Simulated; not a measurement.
# LaBi2O4I, PBE: a self-consistent calculation at fixed positions

Program: an electronic-structure code (development build), plane waves with its own PAW datasets. The cell matches entry 1526533 of the Crystallography Open Database, at 1.043 times its volume per atom.

## Input

Lengths are in Å, energies in eV and positions fractional. Keys for the starting density, mixing and convergence are left out.

```yaml
crystal:
  lattice:
    - [4.05742, 0.0, 0.0]
    - [0.0, 4.05742, 0.0]
    - [0.0, 0.0, 9.792164]
  atoms:
    - { symbol: La, position: [0.0, 0.0, 0.0] }
    - { symbol: Bi, position: [0.5, 0.5, 0.7344] }
    - { symbol: Bi, position: [0.5, 0.5, 0.2656] }
    - { symbol: O, position: [0.5, 0.0, 0.847] }
    - { symbol: O, position: [0.0, 0.5, 0.847] }
    - { symbol: O, position: [0.5, 0.0, 0.153] }
    - { symbol: O, position: [0.0, 0.5, 0.153] }
    - { symbol: I, position: [0.0, 0.0, 0.5] }
kpoints:
  mp_grid: { grid: [5, 5, 2], shift: [0.5, 0.5, 0.5] }
magnetization:
  spin_polarized: false
scf:
  occupations: { method: fermi_dirac }
  lower_state_search: "off"
hamiltonian:
  pseudopotentials: { kind: paw }
  xc: pbe
basis:
  ecutwfc: 420
```

## Result

- Free energy: -40830.9919 eV per cell, -5103.8740 eV per atom (its zero depends on the PAW datasets)
- Energy extrapolated to zero smearing: -40830.9919 eV per cell
- Valence electrons: 82
- k-points at the start of the run: 6
- Spin: not polarised

Electrons near each atom are the smooth valence density's integral over a sphere (radii in Å: La 1.40, Bi 1.40, O 0.95, I 1.40). The spheres may overlap, only waves up to 11 Å⁻¹ are summed, and the values aren't ionic charges.

| Atom | Electrons |
|---|---|
| La 1 | 8.22 |
| Bi 2 | 12.61 |
| Bi 3 | 12.61 |
| O 4 | 5.64 |
| O 5 | 5.64 |
| O 6 | 5.64 |
| O 7 | 5.64 |
| I 8 | 15.11 |

Long-wave Fourier components of the smooth valence density, as its integral over the cell times exp(-iG·r), in electrons:

| h k l | d, Å | Re | Im |
|---|---|---|---|
| 0 0 1 | 9.792 | 4.48 | 0.00 |
| 0 0 2 | 4.896 | -8.76 | 0.00 |
| 0 1 0 | 4.057 | -1.38 | 0.00 |
| 1 0 0 | 4.057 | -1.38 | 0.00 |
| 0 1 1 | 3.748 | -4.40 | 0.00 |
| 0 1 -1 | 3.748 | -4.40 | 0.00 |
| 1 0 1 | 3.748 | -4.40 | 0.00 |
| 1 0 -1 | 3.748 | -4.40 | 0.00 |
| 0 0 3 | 3.264 | -19.7 | 0.00 |
| 0 1 2 | 3.124 | 30.8 | 0.00 |
| 0 1 -2 | 3.124 | 30.8 | 0.00 |
| 1 0 2 | 3.124 | 30.8 | 0.00 |
| 1 0 -2 | 3.124 | 30.8 | 0.00 |
| 1 1 0 | 2.869 | 10.8 | 0.00 |

This state isn't known to be the ground state.
